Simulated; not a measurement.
# Ba2S4, PBE: a self-consistent calculation at fixed positions

Program: an electronic-structure code (development build), plane waves with its own PAW datasets. The cell is a known structure type with other elements put in, at an estimated volume. It was generated, and needn't be a real material.

## Input

Lengths are in Å, energies in eV and positions fractional. Keys for the starting density, mixing and convergence are left out.

```yaml
crystal:
  lattice:
    - [0.0, 4.766641, 0.0]
    - [4.748267, -2.383321, 0.0]
    - [-0.443484, 2.383321, -7.935031]
  atoms:
    - { symbol: Ba, position: [0.131, 0.75, 0.75] }
    - { symbol: Ba, position: [0.869, 0.25, 0.25] }
    - { symbol: S, position: [0.794, 0.7952, 0.4752] }
    - { symbol: S, position: [0.474, 0.7048, 0.0248] }
    - { symbol: S, position: [0.206, 0.2048, 0.5248] }
    - { symbol: S, position: [0.526, 0.2952, 0.9752] }
kpoints:
  mp_grid: { grid: [4, 4, 3], shift: [0.5, 0.0, 0.0] }
magnetization:
  spin_polarized: false
scf:
  occupations: { method: fermi_dirac }
  lower_state_search: "off"
hamiltonian:
  pseudopotentials: { kind: paw }
  xc: pbe
basis:
  ecutwfc: 420
```

## Result

- Free energy: -15515.9144 eV per cell, -2585.9857 eV per atom (its zero depends on the PAW datasets)
- Energy extrapolated to zero smearing: -15515.9136 eV per cell
- Valence electrons: 44
- k-points at the start of the run: 24
- Spin: not polarised

Electrons near each atom are the smooth valence density's integral over a sphere (radii in Å: Ba 1.40, S 1.32). The spheres may overlap, only waves up to 11 Å⁻¹ are summed, and the values aren't ionic charges.

| Atom | Electrons |
|---|---|
| Ba 1 | 7.36 |
| Ba 2 | 7.36 |
| S 3 | 5.27 |
| S 4 | 5.27 |
| S 5 | 5.27 |
| S 6 | 5.27 |

Long-wave Fourier components of the smooth valence density, as its integral over the cell times exp(-iG·r), in electrons:

| h k l | d, Å | Re | Im |
|---|---|---|---|
| 0 1 -1 | 4.174 | 4.05 | 0.00 |
| 1 -1 1 | 4.139 | 1.75 | 0.00 |
| 1 0 0 | 4.139 | 1.75 | 0.00 |
| 1 -1 0 | 4.088 | 0.83 | 0.00 |
| 1 0 1 | 4.088 | -0.83 | 0.00 |
| 0 1 1 | 3.973 | -12.2 | 0.00 |
| 0 0 2 | 3.967 | 4.02 | 0.00 |
| 1 0 -1 | 3.359 | -14.5 | 0.00 |
| 1 -1 2 | 3.359 | 14.5 | 0.00 |
| 1 0 2 | 3.277 | -11.5 | 0.00 |
| 1 -1 -1 | 3.277 | -11.5 | 0.00 |
| 1 -2 1 | 2.618 | -1.67 | 0.00 |
| 1 1 0 | 2.618 | 1.68 | 0.00 |
| 1 1 1 | 2.579 | 1.68 | 0.00 |

This state isn't known to be the ground state.
